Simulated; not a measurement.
# As6Sn2, PBE0: a self-consistent calculation at fixed positions

Program: an electronic-structure code (development build), plane waves with its own PAW datasets. The cell is a known structure type with other elements put in, at an estimated volume, with no exact symmetry. It was generated, and needn't be a real material.

## Input

Lengths are in Å, energies in eV and positions fractional. Keys for the starting density, mixing and convergence are left out.

```yaml
crystal:
  lattice:
    - [3.80128325, 2.05226209, 3.56386764]
    - [-4.00871618, 2.19045654, 3.6982556]
    - [0.01596367, -4.15762029, 3.57933516]
  atoms:
    - { symbol: As, position: [0.772682, 0.255594, 0.76941] }
    - { symbol: As, position: [0.775153, 0.784983, 0.20724] }
    - { symbol: As, position: [0.223173, 0.807302, 0.78318] }
    - { symbol: As, position: [0.247019, 0.758601, 0.176891] }
    - { symbol: As, position: [0.717329, 0.211926, 0.180184] }
    - { symbol: As, position: [0.200837, 0.210708, 0.785935] }
    - { symbol: Sn, position: [0.282179, 0.230686, 0.26865] }
    - { symbol: Sn, position: [0.813989, 0.71163, 0.698345] }
kpoints:
  mp_grid: { grid: [2, 2, 2], shift: [0, 0, 0] }
magnetization:
  spin_polarized: false
scf:
  occupations: { method: fermi_dirac }
hamiltonian:
  pseudopotentials: { kind: paw }
  xc: pbe0
basis:
  ecutwfc: 420
```

## Result

The hybrid ran on the mesh above. Its free energy and density were then corrected to a 3×3×4 mesh, by adding the change that a PBE run showed between the two meshes.

- Free energy: -41195.8739 eV per cell, -5149.4842 eV per atom (its zero depends on the PAW datasets)
- Valence electrons: 118
- k-points at the start of the run: 8
- Spin: not polarised

Electrons near each atom are the smooth valence density's integral over a sphere (radii in Å: As 1.40, Sn 1.40). The spheres may overlap, only waves up to 11 Å⁻¹ are summed, and the values aren't ionic charges.

| Atom | Electrons |
|---|---|
| As 1 | 14.27 |
| As 2 | 14.02 |
| As 3 | 14.47 |
| As 4 | 14.22 |
| As 5 | 14.39 |
| As 6 | 14.18 |
| Sn 7 | 12.31 |
| Sn 8 | 12.28 |

Long-wave Fourier components of the smooth valence density, as its integral over the cell times exp(-iG·r), in electrons:

| h k l | d, Å | Re | Im |
|---|---|---|---|
| 0 1 0 | 5.821 | 12.8 | -0.64 |
| 1 0 0 | 5.536 | 9.82 | -0.47 |
| 0 0 1 | 5.395 | 16.8 | 1.81 |
| 0 1 1 | 4.211 | 8.32 | -2.90 |
| 1 0 1 | 4.146 | 3.31 | 10.5 |
| 1 1 0 | 4.132 | 4.74 | 0.85 |
| 1 -1 0 | 3.901 | -4.39 | -12.5 |
| 0 1 -1 | 3.744 | -0.03 | 2.20 |
| 1 0 -1 | 3.632 | -3.36 | -14.6 |
| 1 1 1 | 3.612 | 29.1 | 4.22 |
| 1 -1 1 | 3.183 | -4.40 | -0.75 |
| 1 -1 -1 | 3.140 | -15.9 | 2.76 |
| 1 1 -1 | 3.026 | -4.76 | -2.99 |
| 0 2 0 | 2.910 | -68.1 | -2.31 |

This state isn't known to be the ground state.
